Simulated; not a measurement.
# Sb2Dy6Fe, a composed functional: a self-consistent calculation at fixed positions

Program: an electronic-structure code (development build), plane waves with its own PAW datasets. The cell is a crystal's, with a point defect. It was generated, and needn't be a real material.

## Input

Lengths are in Å, energies in eV and positions fractional. Keys for the starting density, mixing and convergence are left out.

```yaml
crystal:
  lattice:
    - [8.11695, 0.015661, 0.057724]
    - [-4.044912, 6.97693, -0.011099]
    - [0.029558, 0.010503, 4.178136]
  atoms:
    - { symbol: Sb, position: [0.340658, 0.677646, 0.995707] }
    - { symbol: Dy, position: [0.664636, 0.336761, 0.993801] }
    - { symbol: Dy, position: [0.609068, 0.005031, 0.513172] }
    - { symbol: Dy, position: [0.392303, 0.410456, 0.480301] }
    - { symbol: Dy, position: [0.002096, 0.592225, 0.508284] }
    - { symbol: Fe, position: [0.987781, 0.986928, 0.48665] }
    - { symbol: Dy, position: [0.236469, 0.006094, 0.99798] }
    - { symbol: Dy, position: [0.764835, 0.764038, 0.991511] }
    - { symbol: Sb, position: [0.010075, 0.238275, 0.992081] }
kpoints:
  mp_grid: { grid: [3, 3, 4], shift: [0.0, 0.0, 0.0] }
magnetization:
  spin_polarized: false
scf:
  occupations: { method: fermi_dirac }
  lower_state_search: "off"
hamiltonian:
  pseudopotentials: { kind: paw }
  xc: { exchange: { rpw86: 0.72, slater: 0.28 }, correlation: vwn5 }
basis:
  ecutwfc: 420
```

## Result

- Free energy: -81415.7052 eV per cell, -9046.1895 eV per atom (its zero depends on the PAW datasets)
- Energy extrapolated to zero smearing: -81413.6340 eV per cell
- Valence electrons: 166
- k-points at the start of the run: 19
- Spin: not polarised

Electrons near each atom are the smooth valence density's integral over a sphere (radii in Å: Sb 1.40, Dy 1.40, Fe 1.40). The spheres may overlap, only waves up to 11 Å⁻¹ are summed, and the values aren't ionic charges.

| Atom | Electrons |
|---|---|
| Sb 1 | 13.35 |
| Dy 2 | 18.13 |
| Dy 3 | 17.97 |
| Dy 4 | 17.96 |
| Dy 5 | 17.95 |
| Fe 6 | 15.61 |
| Dy 7 | 18.04 |
| Dy 8 | 18.08 |
| Sb 9 | 13.20 |

Long-wave Fourier components of the smooth valence density, as its integral over the cell times exp(-iG·r), in electrons:

| h k l | d, Å | Re | Im |
|---|---|---|---|
| 1 0 0 | 7.029 | 5.10 | 4.40 |
| 1 -1 0 | 7.006 | 10.1 | -5.98 |
| 0 1 0 | 6.985 | 8.01 | 1.50 |
| 0 0 1 | 4.178 | 9.22 | 1.53 |
| 2 -1 0 | 4.058 | 8.31 | -9.35 |
| 1 1 0 | 4.046 | 6.10 | 10.1 |
| 1 -2 0 | 4.032 | 12.6 | 2.05 |
| 1 0 1 | 3.615 | -7.40 | 2.26 |
| 1 -1 1 | 3.604 | 1.71 | -14.2 |
| 0 1 1 | 3.593 | 0.21 | 0.53 |
| 0 1 -1 | 3.578 | 2.66 | -1.20 |
| 1 -1 -1 | 3.573 | 2.09 | -6.33 |
| 1 0 -1 | 3.568 | -2.29 | 1.65 |
| 2 0 0 | 3.515 | 3.68 | -2.62 |

This state isn't known to be the ground state.
